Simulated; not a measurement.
# S8Pd3P2, r2SCAN: a self-consistent calculation at fixed positions

Program: an electronic-structure code (development build), plane waves with its own PAW datasets. The cell is a crystal's, with a point defect. It was generated, and needn't be a real material.

## Input

Lengths are in Å, energies in eV and positions fractional. Keys for the starting density, mixing and convergence are left out.

```yaml
crystal:
  lattice:
    - [6.9011, -0.016377, -0.025695]
    - [-3.464732, 5.921913, -0.02239]
    - [-0.02721, -0.043088, 7.344977]
  atoms:
    - { symbol: S, position: [0.5077, 0.005427, 0.986607] }
    - { symbol: Pd, position: [0.014605, 0.532792, 0.978722] }
    - { symbol: Pd, position: [0.514838, 0.503245, 0.018194] }
    - { symbol: S, position: [0.15772, 0.794208, 0.181746] }
    - { symbol: S, position: [0.154411, 0.350208, 0.178009] }
    - { symbol: S, position: [0.649967, 0.813869, 0.166405] }
    - { symbol: S, position: [0.827117, 0.163797, 0.84369] }
    - { symbol: Pd, position: [0.30071, 0.168068, 0.838101] }
    - { symbol: S, position: [0.803162, 0.611569, 0.81202] }
    - { symbol: P, position: [0.365789, 0.6802, 0.280468] }
    - { symbol: P, position: [0.642049, 0.318068, 0.687893] }
    - { symbol: S, position: [0.34444, 0.690658, 0.595288] }
    - { symbol: S, position: [0.648146, 0.325815, 0.413432] }
kpoints:
  mp_grid: { grid: [3, 3, 3], shift: [0.0, 0.0, 0.0] }
magnetization:
  spin_polarized: false
scf:
  occupations: { method: fermi_dirac, width: 0.1283 }
  lower_state_search: "off"
hamiltonian:
  pseudopotentials: { kind: paw }
  xc: r2scan
basis:
  ecutwfc: 500
```

## Result

- Free energy: -29720.1258 eV per cell, -2286.1635 eV per atom (its zero depends on the PAW datasets)
- Energy extrapolated to zero smearing: -29720.0863 eV per cell
- Valence electrons: 112
- k-points at the start of the run: 14
- Spin: not polarised

Electrons near each atom are the smooth valence density's integral over a sphere (radii in Å: S 1.32, Pd 1.40, P 1.39). The spheres may overlap, only waves up to 11 Å⁻¹ are summed, and the values aren't ionic charges.

| Atom | Electrons |
|---|---|
| S 1 | 5.34 |
| Pd 2 | 17.78 |
| Pd 3 | 17.71 |
| S 4 | 5.64 |
| S 5 | 5.42 |
| S 6 | 5.86 |
| S 7 | 5.39 |
| Pd 8 | 17.30 |
| S 9 | 5.83 |
| P 10 | 5.49 |
| P 11 | 5.29 |
| S 12 | 5.08 |
| S 13 | 5.31 |

Long-wave Fourier components of the smooth valence density, as its integral over the cell times exp(-iG·r), in electrons:

| h k l | d, Å | Re | Im |
|---|---|---|---|
| 0 0 1 | 7.344 | 47.2 | 10.1 |
| 1 -1 0 | 5.973 | -2.07 | -10.4 |
| 1 0 0 | 5.948 | -14.0 | -10.2 |
| 0 1 0 | 5.913 | -26.9 | -6.02 |
| 1 0 -1 | 4.651 | -0.52 | -5.55 |
| 1 -1 -1 | 4.635 | -9.66 | -7.86 |
| 1 -1 1 | 4.633 | 20.4 | -1.98 |
| 0 1 -1 | 4.633 | -33.3 | -7.04 |
| 1 0 1 | 4.595 | 2.30 | -5.19 |
| 0 1 1 | 4.580 | -1.29 | 3.03 |
| 0 0 2 | 3.672 | 12.7 | 9.24 |
| 2 -1 0 | 3.450 | -27.1 | -2.17 |
| 1 -2 0 | 3.430 | 10.5 | 9.55 |
| 1 1 0 | 3.416 | -7.81 | -1.18 |

This state isn't known to be the ground state.
